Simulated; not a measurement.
# Sb2Cu, PBE: a self-consistent calculation at fixed positions

Program: an electronic-structure code (development build), plane waves with its own PAW datasets. The cell is a known structure type with other elements put in, then strained and with its atoms displaced. It was generated, and needn't be a real material.

## Input

Lengths are in Å, energies in eV and positions fractional. Keys for the starting density, mixing and convergence are left out.

```yaml
crystal:
  lattice:
    - [3.101713, -0.033002, 0.024492]
    - [-0.033002, 3.139207, 0.05994]
    - [0.050534, 0.123672, 6.48494]
  atoms:
    - { symbol: Sb, position: [0.50944, 0.500101, 0.277968] }
    - { symbol: Sb, position: [0.509431, 0.471886, 0.693065] }
    - { symbol: Cu, position: [0.97253, 0.024965, 0.007424] }
kpoints:
  mp_grid: { grid: [6, 6, 3], shift: [0.5, 0.5, 0.0] }
magnetization:
  spin_polarized: false
scf:
  occupations: { method: fermi_dirac }
  lower_state_search: "off"
hamiltonian:
  pseudopotentials: { kind: paw }
  xc: pbe
basis:
  ecutwfc: 420
```

## Result

- Free energy: -19592.9343 eV per cell, -6530.9781 eV per atom (its zero depends on the PAW datasets)
- Energy extrapolated to zero smearing: -19592.9109 eV per cell
- Valence electrons: 49
- k-points at the start of the run: 54
- Spin: not polarised

Electrons near each atom are the smooth valence density's integral over a sphere (radii in Å: Sb 1.40, Cu 1.40). The spheres may overlap, only waves up to 11 Å⁻¹ are summed, and the values aren't ionic charges.

| Atom | Electrons |
|---|---|
| Sb 1 | 13.18 |
| Sb 2 | 13.14 |
| Cu 3 | 18.42 |

Long-wave Fourier components of the smooth valence density, as its integral over the cell times exp(-iG·r), in electrons:

| h k l | d, Å | Re | Im |
|---|---|---|---|
| 0 0 1 | 6.481 | 10.9 | -1.45 |
| 0 0 2 | 3.240 | -0.99 | -4.36 |
| 0 1 0 | 3.137 | -3.56 | -3.93 |
| 1 0 0 | 3.101 | -3.62 | 3.63 |
| 0 1 1 | 2.867 | 19.8 | -1.84 |
| 1 0 1 | 2.815 | 18.4 | 1.92 |
| 0 1 -1 | 2.782 | 16.9 | -1.56 |
| 1 0 -1 | 2.780 | 18.0 | 2.42 |
| 0 1 2 | 2.298 | 22.9 | -0.17 |
| 1 0 2 | 2.259 | 23.9 | 2.40 |
| 1 -1 0 | 2.229 | 24.7 | 2.07 |
| 1 0 -2 | 2.222 | 22.9 | 0.55 |
| 0 1 -2 | 2.212 | 24.0 | -1.88 |
| 1 1 0 | 2.182 | 25.0 | 0.56 |

This state isn't known to be the ground state.
